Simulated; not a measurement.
# Pt3BNd, a composed functional: a self-consistent calculation at fixed positions

Program: an electronic-structure code (development build), plane waves with its own PAW datasets. The cell is strained, with displaced atoms. It was generated, and needn't be a real material.

## Input

Lengths are in Å, energies in eV and positions fractional. Keys for the starting density, mixing and convergence are left out.

```yaml
crystal:
  lattice:
    - [4.126991, 0.007787, -0.038752]
    - [0.007787, 4.174834, -0.083469]
    - [-0.049035, -0.105618, 5.174787]
  atoms:
    - { symbol: Pt, position: [0.520359, 0.492966, 0.115082] }
    - { symbol: B, position: [0.489907, 0.44851, 0.640594] }
    - { symbol: Pt, position: [0.010295, 0.477358, 0.493709] }
    - { symbol: Pt, position: [0.50786, 0.951955, 0.45941] }
    - { symbol: Nd, position: [0.983471, 0.983685, 0.024098] }
kpoints:
  mp_grid: { grid: [4, 4, 4], shift: [0.5, 0.0, 0.5] }
magnetization:
  spin_polarized: false
scf:
  occupations: { method: fermi_dirac }
  lower_state_search: "off"
hamiltonian:
  pseudopotentials: { kind: paw }
  xc:
    exchange: { pbe: { weight: 1.0, kappa: 0.911, mu: 0.1144 } }
    correlation: pbe
basis:
  ecutwfc: 420
```

## Result

- Free energy: -44430.2095 eV per cell, -8886.0419 eV per atom (its zero depends on the PAW datasets)
- Energy extrapolated to zero smearing: -44429.8883 eV per cell
- Valence electrons: 71
- k-points at the start of the run: 32
- Spin: not polarised

Electrons near each atom are the smooth valence density's integral over a sphere (radii in Å: Pt 1.40, B 1.15, Nd 1.40). The spheres may overlap, only waves up to 11 Å⁻¹ are summed, and the values aren't ionic charges.

| Atom | Electrons |
|---|---|
| Pt 1 | 17.08 |
| B 2 | 2.75 |
| Pt 3 | 17.03 |
| Pt 4 | 17.05 |
| Nd 5 | 11.52 |

Long-wave Fourier components of the smooth valence density, as its integral over the cell times exp(-iG·r), in electrons:

| h k l | d, Å | Re | Im |
|---|---|---|---|
| 0 0 1 | 5.171 | -9.35 | -14.2 |
| 0 1 0 | 4.172 | -6.96 | 1.83 |
| 1 0 0 | 4.126 | -6.48 | 2.35 |
| 0 1 -1 | 3.313 | -1.03 | -4.20 |
| 1 0 -1 | 3.255 | -2.42 | -5.68 |
| 1 0 1 | 3.196 | 0.12 | 9.85 |
| 0 1 1 | 3.185 | 0.75 | 2.02 |
| 1 1 0 | 2.939 | -2.96 | -2.58 |
| 1 -1 0 | 2.929 | -2.37 | 3.72 |
| 1 1 -1 | 2.602 | 30.8 | 6.78 |
| 0 0 2 | 2.586 | 23.2 | -6.52 |
| 1 -1 1 | 2.565 | 28.6 | -9.48 |
| 1 -1 -1 | 2.533 | 28.1 | -2.39 |
| 1 1 1 | 2.510 | 27.0 | -0.41 |

This state isn't known to be the ground state.
